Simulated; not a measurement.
# PbTiO3, r2SCAN: a self-consistent calculation at fixed positions

Program: an electronic-structure code (development build), plane waves with its own PAW datasets. The cell matches entry 2107533 of the Crystallography Open Database, at 1.001 times its volume per atom.

## Input

Lengths are in Å, energies in eV and positions fractional. Keys for the starting density, mixing and convergence are left out.

```yaml
crystal:
  lattice:
    - [3.9718485, 0.0, 0.0]
    - [0.0, 3.9718485, 0.0]
    - [0.0, 0.0, 3.9718485]
  atoms:
    - { symbol: Pb, position: [0.0, 0.0, 0.0] }
    - { symbol: Ti, position: [0.5, 0.5, 0.5] }
    - { symbol: O, position: [0.0, 0.5, 0.5] }
    - { symbol: O, position: [0.5, 0.0, 0.5] }
    - { symbol: O, position: [0.5, 0.5, 0.0] }
kpoints:
  mp_grid: { grid: [5, 5, 5], shift: [0.0, 0.0, 0.0] }
magnetization:
  spin_polarized: false
scf:
  occupations: { method: fermi_dirac }
  lower_state_search: "off"
hamiltonian:
  pseudopotentials: { kind: paw }
  xc: r2scan
basis:
  ecutwfc: 500
```

## Result

- Free energy: -16135.7322 eV per cell, -3227.1464 eV per atom (its zero depends on the PAW datasets)
- Energy extrapolated to zero smearing: -16135.7322 eV per cell
- Valence electrons: 44
- k-points at the start of the run: 10
- Spin: not polarised

Electrons near each atom are the smooth valence density's integral over a sphere (radii in Å: Pb 1.40, Ti 1.40, O 0.95). The spheres may overlap, only waves up to 11 Å⁻¹ are summed, and the values aren't ionic charges.

| Atom | Electrons |
|---|---|
| Pb 1 | 11.75 |
| Ti 2 | 11.71 |
| O 3 | 5.72 |
| O 4 | 5.72 |
| O 5 | 5.72 |

Long-wave Fourier components of the smooth valence density, as its integral over the cell times exp(-iG·r), in electrons:

| h k l | d, Å | Re | Im |
|---|---|---|---|
| 0 0 1 | 3.972 | -4.35 | 0.00 |
| 0 1 0 | 3.972 | -4.35 | 0.00 |
| 1 0 0 | 3.972 | -4.35 | 0.00 |
| 0 1 1 | 2.808 | 9.35 | 0.00 |
| 0 1 -1 | 2.808 | 9.35 | 0.00 |
| 1 0 1 | 2.808 | 9.35 | 0.00 |
| 1 0 -1 | 2.808 | 9.35 | 0.00 |
| 1 1 0 | 2.808 | 9.35 | 0.00 |
| 1 -1 0 | 2.808 | 9.35 | 0.00 |
| 1 1 1 | 2.293 | 10.6 | 0.00 |
| 1 1 -1 | 2.293 | 10.6 | 0.00 |
| 1 -1 1 | 2.293 | 10.6 | 0.00 |
| 1 -1 -1 | 2.293 | 10.6 | 0.00 |
| 0 0 2 | 1.986 | 18.0 | 0.00 |

This state isn't known to be the ground state.
